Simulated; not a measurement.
# Mo2Ge2O10, r2SCAN: a self-consistent calculation at fixed positions

Program: an electronic-structure code (development build), plane waves with its own PAW datasets. The cell is a slab in vacuum. It was generated, and needn't be a real material.

## Input

Lengths are in Å, energies in eV and positions fractional. Keys for the starting density, mixing and convergence are left out.

```yaml
crystal:
  lattice:
    - [7.362626, 0.0, 0.0]
    - [1.878215, -4.89024, 0.0]
    - [0.0, 0.0, 21.15524841]
  atoms:
    - { symbol: Mo, position: [0.562734, 0.248995, 0.44880416] }
    - { symbol: Mo, position: [0.187724, 0.684416, 0.56298827] }
    - { symbol: Ge, position: [0.853091, 0.60171, 0.47054954] }
    - { symbol: Ge, position: [0.30639, 0.838236, 0.42371302] }
    - { symbol: O, position: [0.413397, 0.370561, 0.51809952] }
    - { symbol: O, position: [0.001265, 0.003755, 0.59820845] }
    - { symbol: O, position: [0.677327, 0.856763, 0.48578444] }
    - { symbol: O, position: [0.17745, 0.881928, 0.48132508] }
    - { symbol: O, position: [0.999801, 0.5002, 0.5244959] }
    - { symbol: O, position: [0.381103, 0.082526, 0.40528777] }
    - { symbol: O, position: [0.784258, 0.360228, 0.45873893] }
    - { symbol: O, position: [0.437765, 0.735824, 0.58940299] }
    - { symbol: O, position: [0.970825, 0.540467, 0.40466029] }
    - { symbol: O, position: [0.465828, 0.552546, 0.40179155] }
kpoints:
  mp_grid: { grid: [3, 4, 1], shift: [0.5, 0.5, 0.0] }
magnetization:
  spin_polarized: false
scf:
  occupations: { method: fermi_dirac }
  lower_state_search: "off"
hamiltonian:
  pseudopotentials: { kind: paw }
  xc: r2scan
efield:
  axis: 3
  dipole_correction: true
basis:
  ecutwfc: 500
```

## Result

- Free energy: -24210.8180 eV per cell, -1729.3441 eV per atom (its zero depends on the PAW datasets)
- Energy extrapolated to zero smearing: -24210.7769 eV per cell
- Valence electrons: 116
- k-points at the start of the run: 6
- Spin: not polarised

Electrons near each atom are the smooth valence density's integral over a sphere (radii in Å: Mo 1.40, Ge 1.40, O 0.95). The spheres may overlap, only waves up to 11 Å⁻¹ are summed, and the values aren't ionic charges.

| Atom | Electrons |
|---|---|
| Mo 1 | 13.39 |
| Mo 2 | 12.67 |
| Ge 3 | 18.31 |
| Ge 4 | 16.27 |
| O 5 | 5.69 |
| O 6 | 5.46 |
| O 7 | 5.98 |
| O 8 | 6.00 |
| O 9 | 5.95 |
| O 10 | 5.88 |
| O 11 | 5.98 |
| O 12 | 5.40 |
| O 13 | 5.74 |
| O 14 | 6.02 |

Long-wave Fourier components of the smooth valence density, as its integral over the cell times exp(-iG·r), in electrons:

| h k l | d, Å | Re | Im |
|---|---|---|---|
| 0 0 1 | 21.155 | -106 | -12.6 |
| 0 0 2 | 10.578 | 78.4 | 22.1 |
| 0 0 3 | 7.052 | -43.0 | -26.4 |
| 1 0 0 | 6.873 | -4.68 | -11.6 |
| 1 0 1 | 6.537 | 6.11 | 17.3 |
| 1 0 -1 | 6.537 | 1.14 | 0.51 |
| 1 0 2 | 5.763 | -6.22 | -15.9 |
| 1 0 -2 | 5.763 | 4.61 | 12.4 |
| 0 0 4 | 5.289 | 9.97 | 25.4 |
| 1 0 3 | 4.922 | 6.07 | 8.33 |
| 1 0 -3 | 4.922 | -11.8 | -23.1 |
| 1 1 0 | 4.900 | 8.19 | -1.65 |
| 0 1 0 | 4.890 | -13.4 | 21.4 |
| 1 1 1 | 4.774 | -10.7 | 6.84 |

This state isn't known to be the ground state.
